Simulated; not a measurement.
# YIn2Ba2, r2SCAN: a self-consistent calculation at fixed positions

Program: an electronic-structure code (development build), plane waves with its own PAW datasets. The cell is a known structure type with other elements put in, then strained and with its atoms displaced. It was generated, and needn't be a real material.

## Input

Lengths are in Å, energies in eV and positions fractional. Keys for the starting density, mixing and convergence are left out.

```yaml
crystal:
  lattice:
    - [5.052057, -0.035659, 0.117764]
    - [-2.55691, 4.212302, -0.152904]
    - [0.187611, -0.172958, 8.184161]
  atoms:
    - { symbol: "Y", position: [0.973641, 0.006488, 0.996099] }
    - { symbol: In, position: [0.35525, 0.712466, 0.252038] }
    - { symbol: In, position: [0.70924, 0.401722, 0.711199] }
    - { symbol: Ba, position: [0.335493, 0.652891, 0.61653] }
    - { symbol: Ba, position: [0.742183, 0.429847, 0.328278] }
kpoints:
  mp_grid: { grid: [4, 4, 3], shift: [0.0, 0.0, 0.5] }
magnetization:
  spin_polarized: false
scf:
  occupations: { method: fermi_dirac, width: 0.0319 }
  lower_state_search: "off"
hamiltonian:
  pseudopotentials: { kind: paw }
  xc: r2scan
basis:
  ecutwfc: 500
```

## Result

- Free energy: -27009.3783 eV per cell, -5401.8757 eV per atom (its zero depends on the PAW datasets)
- Energy extrapolated to zero smearing: -27009.3683 eV per cell
- Valence electrons: 57
- k-points at the start of the run: 26
- Spin: not polarised

Electrons near each atom are the smooth valence density's integral over a sphere (radii in Å: Y 1.40, In 1.40, Ba 1.40). The spheres may overlap, only waves up to 11 Å⁻¹ are summed, and the values aren't ionic charges.

| Atom | Electrons |
|---|---|
| Y 1 | 8.63 |
| In 2 | 11.76 |
| In 3 | 11.68 |
| Ba 4 | 7.56 |
| Ba 5 | 7.59 |

Long-wave Fourier components of the smooth valence density, as its integral over the cell times exp(-iG·r), in electrons:

| h k l | d, Å | Re | Im |
|---|---|---|---|
| 0 0 1 | 8.172 | -3.66 | -1.93 |
| 1 -1 0 | 4.349 | -7.04 | -0.13 |
| 1 0 0 | 4.300 | -4.54 | 3.71 |
| 0 1 0 | 4.191 | -11.1 | 5.68 |
| 0 0 2 | 4.086 | -13.5 | -4.74 |
| 1 -1 1 | 3.942 | 18.4 | 5.26 |
| 1 0 1 | 3.832 | 0.32 | 1.92 |
| 0 1 -1 | 3.796 | 2.96 | 1.82 |
| 1 0 -1 | 3.779 | 17.7 | -2.27 |
| 1 -1 -1 | 3.745 | 0.99 | -0.86 |
| 0 1 1 | 3.666 | 21.2 | -3.86 |
| 1 -1 2 | 3.074 | 15.1 | 5.22 |
| 0 1 -2 | 2.991 | 12.0 | -5.03 |
| 1 0 2 | 2.987 | 8.98 | 0.76 |

This state isn't known to be the ground state.
